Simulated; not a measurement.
# BiRbSe6, a composed functional: a self-consistent calculation at fixed positions

Program: an electronic-structure code (development build), plane waves with its own PAW datasets. The cell is a known structure type with other elements put in, at an estimated volume. It was generated, and needn't be a real material.

## Input

Lengths are in Å, energies in eV and positions fractional. Keys for the starting density, mixing and convergence are left out.

```yaml
crystal:
  lattice:
    - [4.596958, 2.654052, 3.13498]
    - [-4.596958, 2.654052, 3.13498]
    - [0.0, -5.308116, 3.13498]
  atoms:
    - { symbol: Bi, position: [0.0, 0.0, 0.0] }
    - { symbol: Rb, position: [0.5, 0.5, 0.5] }
    - { symbol: Se, position: [0.716, 0.789, 0.103] }
    - { symbol: Se, position: [0.103, 0.716, 0.789] }
    - { symbol: Se, position: [0.789, 0.103, 0.716] }
    - { symbol: Se, position: [0.284, 0.211, 0.897] }
    - { symbol: Se, position: [0.897, 0.284, 0.211] }
    - { symbol: Se, position: [0.211, 0.897, 0.284] }
kpoints:
  mp_grid: { grid: [3, 3, 3], shift: [0.0, 0.0, 0.0] }
magnetization:
  spin_polarized: false
scf:
  occupations: { method: fermi_dirac }
  lower_state_search: "off"
hamiltonian:
  pseudopotentials: { kind: paw }
  xc: { exchange: { pbe: 0.79, b88: 0.21 }, correlation: pbe }
total_charge: 2
basis:
  ecutwfc: 420
```

## Result

- Free energy: -48505.6181 eV per cell, -6063.2023 eV per atom (its zero depends on the PAW datasets)
- Energy extrapolated to zero smearing: -48505.4674 eV per cell
- Valence electrons: 118
- k-points at the start of the run: 6
- Spin: not polarised

Electrons near each atom are the smooth valence density's integral over a sphere (radii in Å: Bi 1.40, Rb 1.40, Se 1.40). The spheres may overlap, only waves up to 11 Å⁻¹ are summed, and the values aren't ionic charges.

| Atom | Electrons |
|---|---|
| Bi 1 | 14.16 |
| Rb 2 | 7.38 |
| Se 3 | 14.91 |
| Se 4 | 14.91 |
| Se 5 | 14.91 |
| Se 6 | 14.91 |
| Se 7 | 14.91 |
| Se 8 | 14.91 |

Long-wave Fourier components of the smooth valence density, as its integral over the cell times exp(-iG·r), in electrons:

| h k l | d, Å | Re | Im |
|---|---|---|---|
| 0 0 1 | 6.077 | 29.0 | 0.00 |
| 0 1 0 | 6.077 | 29.0 | 0.00 |
| 1 0 0 | 6.077 | 29.0 | 0.00 |
| 0 1 -1 | 4.597 | 10.4 | 0.00 |
| 1 0 -1 | 4.597 | 10.4 | 0.00 |
| 1 -1 0 | 4.597 | 10.4 | 0.00 |
| 1 1 0 | 4.049 | 20.7 | 0.00 |
| 0 1 1 | 4.049 | 20.7 | 0.00 |
| 1 0 1 | 4.049 | 20.7 | 0.00 |
| 1 1 -1 | 3.666 | 19.0 | 0.00 |
| 1 -1 1 | 3.666 | 19.0 | 0.00 |
| 1 -1 -1 | 3.666 | 19.0 | 0.00 |
| 1 1 1 | 3.135 | -47.8 | 0.00 |
| 0 0 2 | 3.038 | -21.0 | 0.00 |

This state isn't known to be the ground state.
